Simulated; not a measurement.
# NiF3, PBEsol +U: a self-consistent calculation at fixed positions

Program: an electronic-structure code (development build), plane waves with its own PAW datasets. The cell is a known structure type with other elements put in, at an estimated volume. It was generated, and needn't be a real material.

## Input

Lengths are in Å, energies in eV and positions fractional. Keys for the starting density, mixing and convergence are left out.

```yaml
crystal:
  lattice:
    - [3.75431108, 0.0, 0.0]
    - [0.0, 3.75431108, 0.0]
    - [0.0, 0.0, 3.75431108]
  atoms:
    - { symbol: Ni, position: [0.0, 0.0, 0.0], spin: 3.0 }
    - { symbol: F, position: [0.5, 0.0, 0.0] }
    - { symbol: F, position: [0.0, 0.5, 0.0] }
    - { symbol: F, position: [0.0, 0.0, 0.5] }
kpoints:
  mp_grid: { grid: [5, 5, 5], shift: [0.0, 0.0, 0.0] }
magnetization:
  spin_polarized: true
scf:
  occupations: { method: fermi_dirac, width: 0.0278 }
hamiltonian:
  pseudopotentials: { kind: paw }
  xc: pbesol
  hubbard:
    projectors: all-electron-ortho-atomic
    sites: [{ species: Ni, l: d, u_eff: 6.05 }]
basis:
  ecutwfc: 420
```

## Result

- Free energy: -8201.6084 eV per cell, -2050.4021 eV per atom (its zero depends on the PAW datasets)
- Energy extrapolated to zero smearing: -8201.6048 eV per cell
- Valence electrons: 39
- k-points at the start of the run: 10
- Spin: collinear
- Total spin moment of the cell: about 1.0 μB

Electrons near each atom are the smooth valence density's integral over a sphere (radii in Å: Ni 1.38, F 0.96). The spheres may overlap, only waves up to 11 Å⁻¹ are summed, and the values aren't ionic charges. The spin moments are the program's own, from other spheres that don't overlap.

| Atom | Electrons | Spin moment, μB |
|---|---|---|
| Ni 1 | 18.45 | 1.30 |
| F 2 | 6.67 | -0.12 |
| F 3 | 6.67 | -0.12 |
| F 4 | 6.67 | -0.12 |

Eigenvalues of the Hubbard occupation matrices (spin up; spin down):

- Ni 1 3d: 0.84 0.84 1.00 1.00 1.00; 0.16 0.16 1.00 1.00 1.00

Long-wave Fourier components of the smooth valence density, as the integral over the cell of the density times exp(-iG·r), in electrons:

| h k l | d, Å | Re | Im |
|---|---|---|---|
| 0 0 1 | 3.754 | 20.4 | 0.00 |
| 0 1 0 | 3.754 | 20.4 | 0.00 |
| 1 0 0 | 3.754 | 20.4 | 0.00 |
| 0 1 1 | 2.655 | 7.42 | 0.00 |
| 0 1 -1 | 2.655 | 7.42 | 0.00 |
| 1 0 1 | 2.655 | 7.42 | 0.00 |
| 1 0 -1 | 2.655 | 7.42 | 0.00 |
| 1 1 0 | 2.655 | 7.42 | 0.00 |
| 1 -1 0 | 2.655 | 7.42 | 0.00 |
| 1 1 1 | 2.168 | -1.78 | 0.00 |
| 1 1 -1 | 2.168 | -1.78 | 0.00 |
| 1 -1 1 | 2.168 | -1.78 | 0.00 |
| 1 -1 -1 | 2.168 | -1.78 | 0.00 |
| 0 0 2 | 1.877 | 20.9 | 0.00 |

This state isn't known to be the ground state.
